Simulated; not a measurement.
# BiHgO2, r2SCAN: a self-consistent calculation at fixed positions

Program: an electronic-structure code (development build), plane waves with its own PAW datasets. The cell is a known structure type with other elements put in, then strained and with its atoms displaced. It was generated, and needn't be a real material.

## Input

Lengths are in Å, energies in eV and positions fractional. Keys for the starting density, mixing and convergence are left out.

```yaml
crystal:
  lattice:
    - [3.191595, 1.851658, -0.006129]
    - [3.143596, -1.76916, 0.017848]
    - [0.126365, 0.042602, -5.929524]
  atoms:
    - { symbol: Bi, position: [0.959561, 0.937574, 0.00098] }
    - { symbol: Hg, position: [0.600621, 0.435698, 0.525028] }
    - { symbol: O, position: [0.328472, 0.329884, 0.192998] }
    - { symbol: O, position: [0.604661, 0.710006, 0.812769] }
kpoints:
  mp_grid: { grid: [6, 6, 3], shift: [0.0, 0.0, 0.5] }
magnetization:
  spin_polarized: false
scf:
  occupations: { method: fermi_dirac }
  lower_state_search: "off"
hamiltonian:
  pseudopotentials: { kind: paw }
  xc: r2scan
basis:
  ecutwfc: 500
```

## Result

- Free energy: -27372.5313 eV per cell, -6843.1328 eV per atom (its zero depends on the PAW datasets)
- Energy extrapolated to zero smearing: -27372.4979 eV per cell
- Valence electrons: 47
- k-points at the start of the run: 56
- Spin: not polarised

Electrons near each atom are the smooth valence density's integral over a sphere (radii in Å: Bi 1.40, Hg 1.40, O 0.95). The spheres may overlap, only waves up to 11 Å⁻¹ are summed, and the values aren't ionic charges.

| Atom | Electrons |
|---|---|
| Bi 1 | 12.76 |
| Hg 2 | 18.65 |
| O 3 | 5.62 |
| O 4 | 5.73 |

Long-wave Fourier components of the smooth valence density, as its integral over the cell times exp(-iG·r), in electrons:

| h k l | d, Å | Re | Im |
|---|---|---|---|
| 0 0 1 | 5.929 | -0.86 | 2.55 |
| 1 0 0 | 3.178 | -8.37 | 8.55 |
| 1 1 0 | 3.166 | 14.9 | 1.62 |
| 0 1 0 | 3.108 | -7.59 | -1.63 |
| 0 0 2 | 2.965 | 13.0 | -3.65 |
| 1 0 1 | 2.827 | 7.42 | -8.20 |
| 1 1 1 | 2.816 | 0.52 | 9.13 |
| 1 0 -1 | 2.776 | 21.3 | -2.59 |
| 1 1 -1 | 2.771 | -14.2 | 4.28 |
| 0 1 -1 | 2.755 | 22.6 | 8.23 |
| 0 1 1 | 2.750 | 9.46 | 6.76 |
| 1 0 2 | 2.192 | -0.52 | 8.49 |
| 1 1 2 | 2.185 | 18.4 | -1.22 |
| 0 1 -2 | 2.148 | 4.12 | -4.29 |

This state isn't known to be the ground state.
